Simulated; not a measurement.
# V2Cl4, PBE +U: a self-consistent calculation at fixed positions

Program: an electronic-structure code (development build), plane waves with its own PAW datasets. The cell is a known structure type with other elements put in, at an estimated volume. It was generated, and needn't be a real material.

## Input

Lengths are in Å, energies in eV and positions fractional. Keys for the starting density, mixing and convergence are left out.

```yaml
crystal:
  lattice:
    - [5.97180292, 0.0, 0.0]
    - [0.0, 5.97180292, 0.0]
    - [0.0, 0.0, 3.92557466]
  atoms:
    - { symbol: V, position: [0.0, 0.0, 0.0], spin: 3.0 }
    - { symbol: V, position: [0.5, 0.5, 0.5], spin: 3.0 }
    - { symbol: Cl, position: [0.304, 0.304, 0.0] }
    - { symbol: Cl, position: [0.696, 0.696, 0.0] }
    - { symbol: Cl, position: [0.804, 0.196, 0.5] }
    - { symbol: Cl, position: [0.196, 0.804, 0.5] }
kpoints:
  mp_grid: { grid: [3, 3, 5], shift: [0.0, 0.0, 0.0] }
magnetization:
  spin_polarized: true
scf:
  occupations: { method: gaussian, width: 0.0697 }
hamiltonian:
  pseudopotentials: { kind: paw }
  xc: pbe
  hubbard:
    projectors: all-electron-ortho-atomic
    sites: [{ species: V, l: d, u_eff: 3.48 }]
basis:
  ecutwfc: 420
```

## Result

- Free energy: -10147.2463 eV per cell, -1691.2077 eV per atom (its zero depends on the PAW datasets)
- Energy extrapolated to zero smearing: -10147.2463 eV per cell
- Valence electrons: 54
- k-points at the start of the run: 9
- Spin: collinear
- Total spin moment of the cell: about 6.0 μB

Electrons near each atom are the smooth valence density's integral over a sphere (radii in Å: V 1.40, Cl 1.28). The spheres may overlap, only waves up to 11 Å⁻¹ are summed, and the values aren't ionic charges. The spin moments are the program's own, from other spheres that don't overlap.

| Atom | Electrons | Spin moment, μB |
|---|---|---|
| V 1 | 11.71 | 2.57 |
| V 2 | 11.71 | 2.57 |
| Cl 3 | 6.27 | -0.01 |
| Cl 4 | 6.27 | -0.01 |
| Cl 5 | 6.27 | -0.01 |
| Cl 6 | 6.27 | -0.01 |

Long-wave Fourier components of the smooth valence density, as the integral over the cell of the density times exp(-iG·r), in electrons:

| h k l | d, Å | Re | Im |
|---|---|---|---|
| 1 1 0 | 4.223 | 22.0 | 0.00 |
| 1 -1 0 | 4.223 | 22.0 | 0.00 |
| 0 1 1 | 3.280 | 12.3 | 0.00 |
| 0 1 -1 | 3.280 | 12.3 | 0.00 |
| 1 0 1 | 3.280 | 12.3 | 0.00 |
| 1 0 -1 | 3.280 | 12.3 | 0.00 |
| 0 2 0 | 2.986 | 5.81 | 0.00 |
| 2 0 0 | 2.986 | 5.81 | 0.00 |
| 1 1 1 | 2.875 | -11.8 | 0.00 |
| 1 1 -1 | 2.875 | -11.8 | 0.00 |
| 1 -1 1 | 2.875 | 11.8 | 0.00 |
| 1 -1 -1 | 2.875 | 11.8 | 0.00 |
| 1 2 0 | 2.671 | 6.94 | 0.00 |
| 1 -2 0 | 2.671 | -6.94 | 0.00 |

This state isn't known to be the ground state.
